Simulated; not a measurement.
# F6TiMn, r2SCAN +U with spin-orbit coupling: a self-consistent calculation at fixed positions

Program: an electronic-structure code (development build), plane waves with its own PAW datasets. The cell is a known structure type with other elements put in, at an estimated volume. It was generated, and needn't be a real material.

## Input

Lengths are in Å, energies in eV and positions fractional. Keys for the starting density, mixing and convergence are left out.

```yaml
crystal:
  lattice:
    - [5.161547, 0.0, 0.0]
    - [-2.580773, 4.470034, 0.0]
    - [-2.580773, 1.490011, 4.554872]
  atoms:
    - { symbol: F, position: [0.385, 0.96, 0.21] }
    - { symbol: F, position: [0.04, 0.215, 0.21] }
    - { symbol: F, position: [0.785, 0.615, 0.21] }
    - { symbol: F, position: [0.615, 0.04, 0.79] }
    - { symbol: F, position: [0.96, 0.785, 0.79] }
    - { symbol: F, position: [0.215, 0.385, 0.79] }
    - { symbol: Ti, position: [0.0, 0.0, 0.0], spin: 1, spin_axis: [-0.10158, -0.54982, 0.82908] }
    - { symbol: Mn, position: [0.5, 0.5, 0.5], spin: 4.5, spin_axis: [-0.10158, -0.54982, 0.82908] }
kpoints:
  mp_grid: { grid: [4, 4, 4], shift: [0.0, 0.0, 0.0] }
magnetization:
  noncollinear: true
  spin_orbit: true
scf:
  occupations: { method: fermi_dirac }
hamiltonian:
  pseudopotentials: { kind: paw_fr }
  xc: r2scan
  hubbard:
    projectors: all-electron-ortho-atomic
    sites:
      - { species: Mn, l: d, u: 2.47, j: 0.47 }
      - { species: Ti, l: d, u: 5.77, j: 0.91 }
basis:
  ecutwfc: 500
```

## Result

- Free energy: -11269.4315 eV per cell, -1408.6789 eV per atom (its zero depends on the PAW datasets)
- Energy extrapolated to zero smearing: -11269.4315 eV per cell
- Valence electrons: 69
- k-points at the start of the run: 36
- Spin: spinor wavefunctions
- Total spin moment of the cell: about (-0.5, -2.8, 4.1) μB

Electrons near each atom are the smooth valence density's integral over a sphere (radii in Å: F 0.96, Ti 1.40, Mn 1.40). The spheres may overlap, only waves up to 11 Å⁻¹ are summed, and the values aren't ionic charges. The spin moments are the program's own, under a smooth weight round each atom that overlaps its neighbours', so an atom can show some of a neighbour's spin and they needn't add up to the total.

| Atom | Electrons | Spin moment (x, y, z), μB |
|---|---|---|
| F 1 | 6.78 | -0.01, -0.03, 0.05 |
| F 2 | 6.78 | -0.01, -0.03, 0.05 |
| F 3 | 6.78 | -0.01, -0.03, 0.05 |
| F 4 | 6.78 | -0.01, -0.03, 0.05 |
| F 5 | 6.78 | -0.01, -0.03, 0.05 |
| F 6 | 6.78 | -0.01, -0.03, 0.05 |
| Ti 7 | 12.93 | 0.00, -0.01, 0.01 |
| Mn 8 | 13.41 | -0.45, -2.43, 3.66 |

Eigenvalues of the Hubbard occupation matrices (spin and orbital together):

- Ti 7 3d: 0.14 0.14 0.14 0.14 0.14 0.14 0.26 0.26 0.26 0.26
- Mn 8 3d: 0.01 0.01 0.01 0.04 0.04 0.99 0.99 1.00 1.00 1.00

Long-wave Fourier components of the smooth valence density, as its integral over the cell times exp(-iG·r), in electrons:

| h k l | d, Å | Re | Im |
|---|---|---|---|
| 0 0 1 | 4.555 | 6.31 | 0.00 |
| 0 1 0 | 4.248 | 2.25 | 0.00 |
| 1 0 0 | 4.248 | 2.25 | 0.00 |
| 1 -1 -1 | 4.248 | 2.25 | 0.00 |
| 0 1 1 | 3.741 | 19.9 | 0.00 |
| 1 0 -1 | 3.741 | 19.9 | 0.00 |
| 1 -1 0 | 3.741 | 19.9 | 0.00 |
| 0 1 -1 | 2.714 | 17.9 | 0.00 |
| 1 0 1 | 2.714 | 17.9 | 0.00 |
| 1 -1 -2 | 2.714 | 17.9 | 0.00 |
| 1 1 0 | 2.581 | 1.47 | 0.00 |
| 1 -2 -1 | 2.581 | 1.47 | 0.00 |
| 2 -1 -1 | 2.581 | 1.47 | 0.00 |
| 0 1 2 | 2.332 | -6.98 | 0.00 |

This state isn't known to be the ground state.
